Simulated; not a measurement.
# Hg2Pd2, a composed functional: a self-consistent calculation at fixed positions

Program: an electronic-structure code (development build), plane waves with its own PAW datasets. The cell is strained, with displaced atoms. It was generated, and needn't be a real material.

## Input

Lengths are in Å, energies in eV and positions fractional. Keys for the starting density, mixing and convergence are left out.

```yaml
crystal:
  lattice:
    - [4.141989, 0.001591, 0.002767]
    - [0.001591, 4.125809, 0.001467]
    - [0.002401, 0.001273, 3.601884]
  atoms:
    - { symbol: Hg, position: [0.980332, 0.992916, 0.996102] }
    - { symbol: Pd, position: [0.003343, 0.513267, 0.501233] }
    - { symbol: Pd, position: [0.504975, 0.003253, 0.526537] }
    - { symbol: Hg, position: [0.519529, 0.515793, 0.981783] }
kpoints:
  mp_grid: { grid: [4, 4, 5], shift: [0.0, 0.0, 0.5] }
magnetization:
  spin_polarized: false
scf:
  occupations: { method: fermi_dirac, width: 0.0257 }
  lower_state_search: "off"
hamiltonian:
  pseudopotentials: { kind: paw }
  xc: { exchange: rpw86, correlation: pbe }
basis:
  ecutwfc: 420
```

## Result

- Free energy: -41823.4283 eV per cell, -10455.8571 eV per atom (its zero depends on the PAW datasets)
- Energy extrapolated to zero smearing: -41823.4264 eV per cell
- Valence electrons: 76
- k-points at the start of the run: 42
- Spin: not polarised

Electrons near each atom are the smooth valence density's integral over a sphere (radii in Å: Hg 1.40, Pd 1.40). The spheres may overlap, only waves up to 11 Å⁻¹ are summed, and the values aren't ionic charges.

| Atom | Electrons |
|---|---|
| Hg 1 | 18.91 |
| Pd 2 | 17.53 |
| Pd 3 | 17.55 |
| Hg 4 | 18.91 |

Long-wave Fourier components of the smooth valence density, as its integral over the cell times exp(-iG·r), in electrons:

| h k l | d, Å | Re | Im |
|---|---|---|---|
| 1 0 0 | 4.142 | 0.00 | 3.92 |
| 0 1 0 | 4.126 | 0.11 | 3.09 |
| 0 0 1 | 3.602 | 2.07 | 4.28 |
| 1 1 0 | 2.924 | 1.14 | 1.14 |
| 1 -1 0 | 2.922 | 1.52 | 0.09 |
| 1 0 1 | 2.720 | -0.33 | -0.04 |
| 1 0 -1 | 2.716 | 0.17 | 5.40 |
| 0 1 1 | 2.714 | 0.12 | 1.63 |
| 0 1 -1 | 2.712 | 0.34 | 0.26 |
| 1 1 1 | 2.272 | 35.8 | -2.13 |
| 1 -1 1 | 2.270 | 36.0 | 0.72 |
| 1 -1 -1 | 2.269 | 36.0 | 1.22 |
| 1 1 -1 | 2.269 | 35.5 | -1.57 |
| 2 0 0 | 2.071 | 31.5 | -0.80 |

This state isn't known to be the ground state.
